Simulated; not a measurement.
# RbIO3, r2SCAN: a self-consistent calculation at fixed positions

Program: an electronic-structure code (development build), plane waves with its own PAW datasets. The cell matches entry 5910051 of the Crystallography Open Database, at 0.988 times its volume per atom.

## Input

Lengths are in Å, energies in eV and positions fractional. Keys for the starting density, mixing and convergence are left out.

```yaml
crystal:
  lattice:
    - [4.501476, 0.0, 0.0]
    - [0.0, 4.501476, 0.0]
    - [0.0, 0.0, 4.501476]
  atoms:
    - { symbol: Rb, position: [0.0, 0.0, 0.0] }
    - { symbol: I, position: [0.5, 0.5, 0.5] }
    - { symbol: O, position: [0.5, 0.5, 0.0] }
    - { symbol: O, position: [0.0, 0.5, 0.5] }
    - { symbol: O, position: [0.5, 0.0, 0.5] }
kpoints:
  mp_grid: { grid: [4, 4, 4], shift: [0.0, 0.0, 0.0] }
magnetization:
  spin_polarized: false
scf:
  occupations: { method: tetrahedron }
  lower_state_search: "off"
hamiltonian:
  pseudopotentials: { kind: paw }
  xc: r2scan
basis:
  ecutwfc: 500
```

## Result

- Free energy: -12506.3986 eV per cell, -2501.2797 eV per atom (its zero depends on the PAW datasets)
- Valence electrons: 44
- k-points at the start of the run: 10
- Spin: not polarised

Electrons near each atom are the smooth valence density's integral over a sphere (radii in Å: Rb 1.40, I 1.40, O 0.95). The spheres may overlap, only waves up to 11 Å⁻¹ are summed, and the values aren't ionic charges.

| Atom | Electrons |
|---|---|
| Rb 1 | 7.46 |
| I 2 | 14.67 |
| O 3 | 5.51 |
| O 4 | 5.51 |
| O 5 | 5.51 |

Long-wave Fourier components of the smooth valence density, as the integral over the cell of the density times exp(-iG·r), in electrons:

| h k l | d, Å | Re | Im |
|---|---|---|---|
| 0 0 1 | 4.502 | -11.9 | 0.00 |
| 0 1 0 | 4.502 | -11.9 | 0.00 |
| 1 0 0 | 4.502 | -11.9 | 0.00 |
| 0 1 1 | 3.183 | 10.1 | 0.00 |
| 0 1 -1 | 3.183 | 10.1 | 0.00 |
| 1 0 1 | 3.183 | 10.1 | 0.00 |
| 1 0 -1 | 3.183 | 10.1 | 0.00 |
| 1 1 0 | 3.183 | 10.1 | 0.00 |
| 1 -1 0 | 3.183 | 10.1 | 0.00 |
| 1 1 1 | 2.599 | 6.67 | 0.00 |
| 1 1 -1 | 2.599 | 6.67 | 0.00 |
| 1 -1 1 | 2.599 | 6.67 | 0.00 |
| 1 -1 -1 | 2.599 | 6.67 | 0.00 |
| 0 0 2 | 2.251 | 20.4 | 0.00 |

This state isn't known to be the ground state.
